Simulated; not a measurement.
# Ir2V2, a composed functional: a self-consistent calculation at fixed positions

Program: an electronic-structure code (development build), plane waves with its own PAW datasets. The cell matches entry 1537698 of the Crystallography Open Database, at 1.028 times its volume per atom.

## Input

Lengths are in Å, energies in eV and positions fractional. Keys for the starting density, mixing and convergence are left out.

```yaml
crystal:
  lattice:
    - [3.95338311, 0.0, 0.0]
    - [0.0, 3.95338311, 0.0]
    - [0.0, 0.0, 3.68491236]
  atoms:
    - { symbol: Ir, position: [0.5, 0.5, 0.0], spin: 1.0 }
    - { symbol: Ir, position: [0.0, 0.0, 0.0], spin: -1.0 }
    - { symbol: V, position: [0.0, 0.5, 0.5], spin: 2.0 }
    - { symbol: V, position: [0.5, 0.0, 0.5], spin: -2.0 }
kpoints:
  mp_grid: { grid: [5, 5, 5], shift: [0, 0, 0] }
magnetization:
  spin_polarized: true
scf:
  occupations: { method: fermi_dirac }
hamiltonian:
  pseudopotentials: { kind: paw }
  xc: { exchange: pbesol, correlation: pbesol, exx: { coeff: 0.421 } }
basis:
  ecutwfc: 420
```

## Result

- Free energy: -29517.9978 eV per cell, -7379.4995 eV per atom (its zero depends on the PAW datasets)
- Energy extrapolated to zero smearing: -29517.9947 eV per cell
- Valence electrons: 60
- k-points at the start of the run: 27
- Spin: collinear
- Total spin moment of the cell: about 0.0 μB

Electrons near each atom are the smooth valence density's integral over a sphere (radii in Å: Ir 1.40, V 1.40). The spheres may overlap, only waves up to 11 Å⁻¹ are summed, and the values aren't ionic charges. The spin moments are the program's own, from other spheres that don't overlap.

| Atom | Electrons | Spin moment, μB |
|---|---|---|
| Ir 1 | 16.20 | 0.01 |
| Ir 2 | 16.20 | 0.00 |
| V 3 | 12.27 | 1.68 |
| V 4 | 12.27 | -1.66 |

Long-wave Fourier components of the smooth valence density, as its integral over the cell times exp(-iG·r), in electrons:

| h k l | d, Å | Re | Im |
|---|---|---|---|
| 0 0 1 | 3.685 | 4.77 | 0.00 |
| 1 1 0 | 2.796 | 2.90 | 0.00 |
| 1 -1 0 | 2.796 | 2.90 | 0.00 |
| 1 1 1 | 2.227 | 26.1 | 0.00 |
| 1 1 -1 | 2.227 | 26.1 | 0.00 |
| 1 -1 1 | 2.227 | 26.1 | 0.00 |
| 1 -1 -1 | 2.227 | 26.1 | 0.00 |
| 0 2 0 | 1.977 | 22.0 | 0.00 |
| 2 0 0 | 1.977 | 22.0 | 0.00 |
| 0 0 2 | 1.843 | 19.7 | 0.00 |
| 0 2 1 | 1.742 | -0.95 | 0.00 |
| 0 2 -1 | 1.742 | -0.95 | 0.00 |
| 2 0 1 | 1.742 | -0.96 | 0.00 |
| 2 0 -1 | 1.742 | -0.96 | 0.00 |

This state isn't known to be the ground state.
